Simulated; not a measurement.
# Se2O6Pb2, PBE: a self-consistent calculation at fixed positions

Program: an electronic-structure code (development build), plane waves with its own PAW datasets. The cell is a slab in vacuum. It was generated, and needn't be a real material.

## Input

Lengths are in Å, energies in eV and positions fractional. Keys for the starting density, mixing and convergence are left out.

```yaml
crystal:
  lattice:
    - [4.414233, 0.0, 0.0]
    - [1.819223, 6.316027, 0.0]
    - [0.0, 0.0, 20.80533909]
  atoms:
    - { symbol: Se, position: [0.586425, 0.332651, 0.40016669] }
    - { symbol: Se, position: [0.436695, 0.661078, 0.52987802] }
    - { symbol: O, position: [0.317949, 0.824946, 0.47344484] }
    - { symbol: O, position: [0.704008, 0.168892, 0.60047983] }
    - { symbol: O, position: [0.713726, 0.173678, 0.45593596] }
    - { symbol: O, position: [0.326224, 0.818383, 0.5856366] }
    - { symbol: Pb, position: [0.141723, 0.205453, 0.5311831] }
    - { symbol: Pb, position: [0.857153, 0.801193, 0.39958636] }
    - { symbol: O, position: [0.822472, 0.621466, 0.53148998] }
    - { symbol: O, position: [0.179361, 0.371727, 0.39952017] }
kpoints:
  mp_grid: { grid: [4, 3, 1], shift: [0.5, 0.5, 0.0] }
magnetization:
  spin_polarized: false
scf:
  occupations: { method: fermi_dirac }
hamiltonian:
  pseudopotentials: { kind: paw }
  xc: pbe
basis:
  ecutwfc: 420
efield:
  axis: 3
  dipole_correction: true
```

## Result

- Free energy: -38143.1164 eV per cell, -3814.3116 eV per atom (its zero depends on the PAW datasets)
- Energy extrapolated to zero smearing: -38142.9450 eV per cell
- Valence electrons: 96
- k-points at the start of the run: 6
- Spin: not polarised

Electrons near each atom are the smooth valence density's integral over a sphere (radii in Å: Se 1.40, O 0.95, Pb 1.40). The spheres may overlap, only waves up to 11 Å⁻¹ are summed, and the values aren't ionic charges.

| Atom | Electrons |
|---|---|
| Se 1 | 16.58 |
| Se 2 | 18.20 |
| O 3 | 5.88 |
| O 4 | 5.25 |
| O 5 | 5.90 |
| O 6 | 5.88 |
| Pb 7 | 11.72 |
| Pb 8 | 11.71 |
| O 9 | 5.75 |
| O 10 | 5.64 |

Long-wave Fourier components of the smooth valence density, as its integral over the cell times exp(-iG·r), in electrons:

| h k l | d, Å | Re | Im |
|---|---|---|---|
| 0 0 1 | 20.805 | -85.2 | -9.99 |
| 0 0 2 | 10.403 | 57.3 | 13.8 |
| 0 0 3 | 6.935 | -23.6 | -8.93 |
| 0 1 0 | 6.316 | -5.47 | -0.51 |
| 0 1 1 | 6.044 | 0.44 | 3.65 |
| 0 1 -1 | 6.044 | 9.38 | -5.35 |
| 0 1 2 | 5.399 | 4.43 | -2.07 |
| 0 1 -2 | 5.399 | -11.4 | 10.7 |
| 0 0 4 | 5.201 | -3.65 | -2.69 |
| 0 1 3 | 4.670 | -7.76 | -4.02 |
| 0 1 -3 | 4.670 | 11.2 | -12.4 |
| 1 0 0 | 4.242 | -13.0 | 2.45 |
| 0 0 5 | 4.161 | 17.1 | 15.9 |
| 1 0 1 | 4.156 | 18.7 | -0.80 |

This state isn't known to be the ground state.
